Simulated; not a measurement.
# Zr4Re8, PBE: a self-consistent calculation at fixed positions

Program: an electronic-structure code (development build), plane waves with its own PAW datasets. The cell is strained, with displaced atoms. It was generated, and needn't be a real material.

## Input

Lengths are in Å, energies in eV and positions fractional. Keys for the starting density, mixing and convergence are left out.

```yaml
crystal:
  lattice:
    - [5.287152, 0.004127, -0.002318]
    - [-2.640002, 4.579465, 0.005238]
    - [-0.003787, 0.007692, 8.65189]
  atoms:
    - { symbol: Zr, position: [0.30979, 0.680025, 0.04888] }
    - { symbol: Zr, position: [0.661092, 0.328291, 0.538376] }
    - { symbol: Zr, position: [0.327269, 0.674137, 0.448295] }
    - { symbol: Zr, position: [0.664735, 0.306622, 0.931146] }
    - { symbol: Re, position: [0.794006, 0.633447, 0.265515] }
    - { symbol: Re, position: [0.13737, 0.853636, 0.759752] }
    - { symbol: Re, position: [0.369875, 0.171303, 0.264159] }
    - { symbol: Re, position: [0.16907, 0.313838, 0.749909] }
    - { symbol: Re, position: [0.865171, 0.175498, 0.253508] }
    - { symbol: Re, position: [0.655811, 0.835274, 0.75371] }
    - { symbol: Re, position: [0.020589, 0.035083, 0.011813] }
    - { symbol: Re, position: [0.955043, 0.943811, 0.493224] }
kpoints:
  mp_grid: { grid: [4, 4, 2], shift: [0.5, 0.5, 0.0] }
magnetization:
  spin_polarized: false
scf:
  occupations: { method: fermi_dirac }
  lower_state_search: "off"
hamiltonian:
  pseudopotentials: { kind: paw }
  xc: pbe
basis:
  ecutwfc: 420
```

## Result

- Free energy: -103681.7181 eV per cell, -8640.1432 eV per atom (its zero depends on the PAW datasets)
- Energy extrapolated to zero smearing: -103681.5481 eV per cell
- Valence electrons: 168
- k-points at the start of the run: 16
- Spin: not polarised

Electrons near each atom are the smooth valence density's integral over a sphere (radii in Å: Zr 1.40, Re 1.40). The spheres may overlap, only waves up to 11 Å⁻¹ are summed, and the values aren't ionic charges.

| Atom | Electrons |
|---|---|
| Zr 1 | 10.04 |
| Zr 2 | 10.19 |
| Zr 3 | 10.09 |
| Zr 4 | 10.06 |
| Re 5 | 14.13 |
| Re 6 | 14.08 |
| Re 7 | 14.05 |
| Re 8 | 13.98 |
| Re 9 | 14.01 |
| Re 10 | 13.91 |
| Re 11 | 13.94 |
| Re 12 | 14.06 |

Long-wave Fourier components of the smooth valence density, as its integral over the cell times exp(-iG·r), in electrons:

| h k l | d, Å | Re | Im |
|---|---|---|---|
| 0 0 1 | 8.652 | -2.39 | -1.13 |
| 1 0 0 | 4.583 | 15.6 | 2.88 |
| 0 1 0 | 4.582 | 18.4 | -2.15 |
| 1 -1 0 | 4.576 | 17.3 | -2.34 |
| 0 0 2 | 4.326 | -17.8 | 8.54 |
| 0 1 1 | 4.052 | -7.17 | -0.90 |
| 1 0 1 | 4.050 | 12.1 | -4.26 |
| 1 0 -1 | 4.049 | -8.10 | -7.48 |
| 1 -1 -1 | 4.048 | 6.27 | 0.68 |
| 0 1 -1 | 4.046 | 12.0 | -8.74 |
| 1 -1 1 | 4.043 | -11.1 | 5.92 |
| 0 1 2 | 3.148 | 0.02 | 3.71 |
| 1 -1 -2 | 3.146 | -9.86 | 1.61 |
| 1 0 2 | 3.146 | -1.88 | -3.00 |

This state isn't known to be the ground state.
